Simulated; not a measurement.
# F3CsMn, a composed functional: a self-consistent calculation at fixed positions

Program: an electronic-structure code (development build), plane waves with its own PAW datasets. The cell is a known structure type with other elements put in, at an estimated volume. It was generated, and needn't be a real material.

## Input

Lengths are in Å, energies in eV and positions fractional. Keys for the starting density, mixing and convergence are left out.

```yaml
crystal:
  lattice:
    - [4.378741, 0.0, 0.0]
    - [0.0, 4.378741, 0.0]
    - [0.0, 0.0, 4.378741]
  atoms:
    - { symbol: F, position: [0.5, 0.0, 0.0] }
    - { symbol: F, position: [0.0, 0.5, 0.0] }
    - { symbol: F, position: [0.0, 0.0, 0.5] }
    - { symbol: Cs, position: [0.5, 0.5, 0.5] }
    - { symbol: Mn, position: [0.0, 0.0, 0.0] }
kpoints:
  mp_grid: { grid: [4, 4, 4], shift: [0.0, 0.0, 0.0] }
magnetization:
  spin_polarized: false
scf:
  occupations: { method: fermi_dirac }
  lower_state_search: "off"
hamiltonian:
  pseudopotentials: { kind: paw }
  xc: { exchange: r2scan, correlation: pbe }
basis:
  ecutwfc: 500
```

## Result

- Free energy: -12020.3181 eV per cell, -2404.0636 eV per atom (its zero depends on the PAW datasets)
- Energy extrapolated to zero smearing: -12020.2096 eV per cell
- Valence electrons: 45
- k-points at the start of the run: 10
- Spin: not polarised

Electrons near each atom are the smooth valence density's integral over a sphere (radii in Å: F 0.96, Cs 1.40, Mn 1.40). The spheres may overlap, only waves up to 11 Å⁻¹ are summed, and the values aren't ionic charges.

| Atom | Electrons |
|---|---|
| F 1 | 6.72 |
| F 2 | 6.72 |
| F 3 | 6.72 |
| Cs 4 | 6.72 |
| Mn 5 | 13.90 |

Long-wave Fourier components of the smooth valence density, as its integral over the cell times exp(-iG·r), in electrons:

| h k l | d, Å | Re | Im |
|---|---|---|---|
| 0 0 1 | 4.379 | 13.3 | 0.00 |
| 0 1 0 | 4.379 | 13.3 | 0.00 |
| 1 0 0 | 4.379 | 13.3 | 0.00 |
| 0 1 1 | 3.096 | 8.02 | 0.00 |
| 0 1 -1 | 3.096 | 8.02 | 0.00 |
| 1 0 1 | 3.096 | 8.02 | 0.00 |
| 1 0 -1 | 3.096 | 8.02 | 0.00 |
| 1 1 0 | 3.096 | 8.02 | 0.00 |
| 1 -1 0 | 3.096 | 8.02 | 0.00 |
| 1 1 1 | 2.528 | -7.54 | 0.00 |
| 1 1 -1 | 2.528 | -7.54 | 0.00 |
| 1 -1 1 | 2.528 | -7.54 | 0.00 |
| 1 -1 -1 | 2.528 | -7.54 | 0.00 |
| 0 0 2 | 2.189 | 22.5 | 0.00 |

This state isn't known to be the ground state.
